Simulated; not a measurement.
# K3Zr2Hf, PBE: a self-consistent calculation at fixed positions

Program: an electronic-structure code (development build), plane waves with its own PAW datasets. The cell is a crystal's, with a point defect. It was generated, and needn't be a real material.

## Input

Lengths are in Å, energies in eV and positions fractional. Keys for the starting density, mixing and convergence are left out.

```yaml
crystal:
  lattice:
    - [3.104874, 5.604437, -0.061585]
    - [3.436968, -5.796365, 0.142895]
    - [-0.085745, 0.124622, -6.568617]
  atoms:
    - { symbol: K, position: [0.668125, 0.361707, 0.767471] }
    - { symbol: K, position: [0.338754, 0.628436, 0.250593] }
    - { symbol: Zr, position: [0.285458, 0.654565, 0.766445] }
    - { symbol: Zr, position: [0.659654, 0.320455, 0.253841] }
    - { symbol: K, position: [0.019494, 0.017308, 0.98637] }
    - { symbol: Hf, position: [0.978643, 0.990197, 0.488581] }
kpoints:
  mp_grid: { grid: [3, 3, 3], shift: [0.5, 0.5, 0.5] }
magnetization:
  spin_polarized: false
scf:
  occupations: { method: fermi_dirac }
  lower_state_search: "off"
hamiltonian:
  pseudopotentials: { kind: paw }
  xc: pbe
basis:
  ecutwfc: 420
```

## Result

- Free energy: -28691.1726 eV per cell, -4781.8621 eV per atom (its zero depends on the PAW datasets)
- Energy extrapolated to zero smearing: -28690.9260 eV per cell
- Valence electrons: 77
- k-points at the start of the run: 14
- Spin: not polarised

Electrons near each atom are the smooth valence density's integral over a sphere (radii in Å: K 1.40, Zr 1.40, Hf 1.40). The spheres may overlap, only waves up to 11 Å⁻¹ are summed, and the values aren't ionic charges.

| Atom | Electrons |
|---|---|
| K 1 | 7.90 |
| K 2 | 7.89 |
| Zr 3 | 9.74 |
| Zr 4 | 9.73 |
| K 5 | 7.89 |
| Hf 6 | 23.55 |

Long-wave Fourier components of the smooth valence density, as its integral over the cell times exp(-iG·r), in electrons:

| h k l | d, Å | Re | Im |
|---|---|---|---|
| 0 0 1 | 6.564 | -14.2 | -1.14 |
| 0 1 0 | 5.812 | 10.7 | -0.45 |
| 1 -1 0 | 5.690 | 14.1 | 0.69 |
| 1 0 0 | 5.529 | 15.1 | 1.05 |
| 0 1 -1 | 4.439 | -10.9 | 0.05 |
| 1 -1 1 | 4.378 | -15.3 | -4.26 |
| 0 1 1 | 4.268 | -19.1 | -3.33 |
| 1 0 -1 | 4.235 | -18.1 | -5.70 |
| 1 -1 -1 | 4.225 | -14.5 | 1.22 |
| 1 0 1 | 4.223 | -10.7 | -1.98 |
| 1 -2 0 | 3.366 | 46.8 | 0.11 |
| 0 0 2 | 3.282 | 0.10 | 6.29 |
| 1 1 0 | 3.266 | 45.7 | 5.52 |
| 2 -1 0 | 3.201 | 44.6 | 5.36 |

This state isn't known to be the ground state.
